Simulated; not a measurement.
# Ba2Zn2P2F2, a composed functional: a self-consistent calculation at fixed positions

Program: an electronic-structure code (development build), plane waves with its own PAW datasets. The cell is strained, with displaced atoms. It was generated, and needn't be a real material.

## Input

Lengths are in Å, energies in eV and positions fractional. Keys for the starting density, mixing and convergence are left out.

```yaml
crystal:
  lattice:
    - [4.196894, 0.003589, 0.008354]
    - [0.003589, 4.193392, -0.003096]
    - [0.019008, -0.007045, 9.535314]
  atoms:
    - { symbol: Ba, position: [0.300769, 0.245955, 0.359308] }
    - { symbol: Ba, position: [0.746704, 0.70631, 0.663454] }
    - { symbol: Zn, position: [0.201529, 0.686796, 0.013681] }
    - { symbol: Zn, position: [0.738896, 0.229197, 0.024752] }
    - { symbol: P, position: [0.71787, 0.773458, 0.160526] }
    - { symbol: P, position: [0.256075, 0.24943, 0.815374] }
    - { symbol: F, position: [0.270074, 0.711758, 0.514006] }
    - { symbol: F, position: [0.766654, 0.263626, 0.497594] }
kpoints:
  mp_grid: { grid: [4, 4, 2], shift: [0.0, 0.5, 0.5] }
magnetization:
  spin_polarized: false
scf:
  occupations: { method: fermi_dirac, width: 0.0208 }
  lower_state_search: "off"
hamiltonian:
  pseudopotentials: { kind: paw }
  xc: { exchange: slater, correlation: lda }
basis:
  ecutwfc: 420
```

## Result

- Free energy: -21099.5889 eV per cell, -2637.4486 eV per atom (its zero depends on the PAW datasets)
- Energy extrapolated to zero smearing: -21099.5889 eV per cell
- Valence electrons: 68
- k-points at the start of the run: 16
- Spin: not polarised

Electrons near each atom are the smooth valence density's integral over a sphere (radii in Å: Ba 1.40, Zn 1.40, P 1.39, F 0.96). The spheres may overlap, only waves up to 11 Å⁻¹ are summed, and the values aren't ionic charges.

| Atom | Electrons |
|---|---|
| Ba 1 | 7.41 |
| Ba 2 | 7.42 |
| Zn 3 | 11.17 |
| Zn 4 | 11.23 |
| P 5 | 4.49 |
| P 6 | 4.26 |
| F 7 | 6.71 |
| F 8 | 6.72 |

Long-wave Fourier components of the smooth valence density, as its integral over the cell times exp(-iG·r), in electrons:

| h k l | d, Å | Re | Im |
|---|---|---|---|
| 0 0 1 | 9.535 | 3.26 | -1.13 |
| 0 0 2 | 4.768 | 24.4 | -5.72 |
| 1 0 0 | 4.197 | -0.46 | 0.66 |
| 0 1 0 | 4.193 | -5.43 | -1.05 |
| 1 0 1 | 3.847 | 1.23 | 2.33 |
| 0 1 -1 | 3.841 | 4.82 | 2.22 |
| 0 1 1 | 3.837 | -4.01 | -1.01 |
| 1 0 -1 | 3.836 | 4.75 | -0.26 |
| 0 0 3 | 3.178 | 8.21 | -7.37 |
| 1 0 2 | 3.156 | 12.5 | -1.29 |
| 0 1 -2 | 3.151 | -13.7 | -2.18 |
| 0 1 2 | 3.146 | 6.30 | 0.20 |
| 1 0 -2 | 3.144 | -7.74 | 0.53 |
| 1 1 0 | 2.969 | 15.4 | 6.65 |

This state isn't known to be the ground state.
